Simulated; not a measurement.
# Os2Tb2Ge2, PBE: a self-consistent calculation at fixed positions

Program: an electronic-structure code (development build), plane waves with its own PAW datasets. The cell is a known structure type with other elements put in, then strained and with its atoms displaced. It was generated, and needn't be a real material.

## Input

Lengths are in Å, energies in eV and positions fractional. Keys for the starting density, mixing and convergence are left out.

```yaml
crystal:
  lattice:
    - [2.22792, 3.940953, 0.092366]
    - [-2.122582, 3.880137, 0.091793]
    - [0.000956, 0.177619, 6.77638]
  atoms:
    - { symbol: Os, position: [0.315303, 0.344666, 0.714694] }
    - { symbol: Os, position: [0.660046, 0.640585, 0.231571] }
    - { symbol: Tb, position: [0.990693, 0.072148, 0.951926] }
    - { symbol: Tb, position: [0.02035, 0.064988, 0.488074] }
    - { symbol: Ge, position: [0.254242, 0.382936, 0.256204] }
    - { symbol: Ge, position: [0.657243, 0.638503, 0.774625] }
kpoints:
  mp_grid: { grid: [5, 5, 3], shift: [0.5, 0.0, 0.0] }
magnetization:
  spin_polarized: false
scf:
  occupations: { method: fermi_dirac }
  lower_state_search: "off"
hamiltonian:
  pseudopotentials: { kind: paw }
  xc: pbe
basis:
  ecutwfc: 420
```

## Result

- Free energy: -51236.1792 eV per cell, -8539.3632 eV per atom (its zero depends on the PAW datasets)
- Energy extrapolated to zero smearing: -51235.4847 eV per cell
- Valence electrons: 98
- k-points at the start of the run: 38
- Spin: not polarised

Electrons near each atom are the smooth valence density's integral over a sphere (radii in Å: Os 1.40, Tb 1.40, Ge 1.40). The spheres may overlap, only waves up to 11 Å⁻¹ are summed, and the values aren't ionic charges.

| Atom | Electrons |
|---|---|
| Os 1 | 14.91 |
| Os 2 | 14.90 |
| Tb 3 | 17.17 |
| Tb 4 | 17.16 |
| Ge 5 | 13.27 |
| Ge 6 | 13.33 |

Long-wave Fourier components of the smooth valence density, as its integral over the cell times exp(-iG·r), in electrons:

| h k l | d, Å | Re | Im |
|---|---|---|---|
| 0 0 1 | 6.770 | -0.73 | 3.39 |
| 1 1 0 | 3.906 | 4.73 | -15.9 |
| 1 0 0 | 3.845 | 10.6 | -3.54 |
| 0 1 0 | 3.756 | -3.67 | -11.0 |
| 1 1 1 | 3.458 | 1.42 | 1.27 |
| 0 0 2 | 3.385 | -16.3 | 6.39 |
| 1 0 1 | 3.378 | -2.50 | 6.08 |
| 0 1 1 | 3.319 | 1.55 | 8.35 |
| 1 1 -1 | 3.313 | 0.28 | -7.26 |
| 1 0 -1 | 3.310 | 0.49 | 8.09 |
| 0 1 -1 | 3.251 | -3.34 | -0.53 |
| 1 1 2 | 2.623 | 37.3 | 2.07 |
| 1 0 2 | 2.571 | 26.6 | 9.04 |
| 0 1 2 | 2.546 | 37.1 | -0.89 |

This state isn't known to be the ground state.
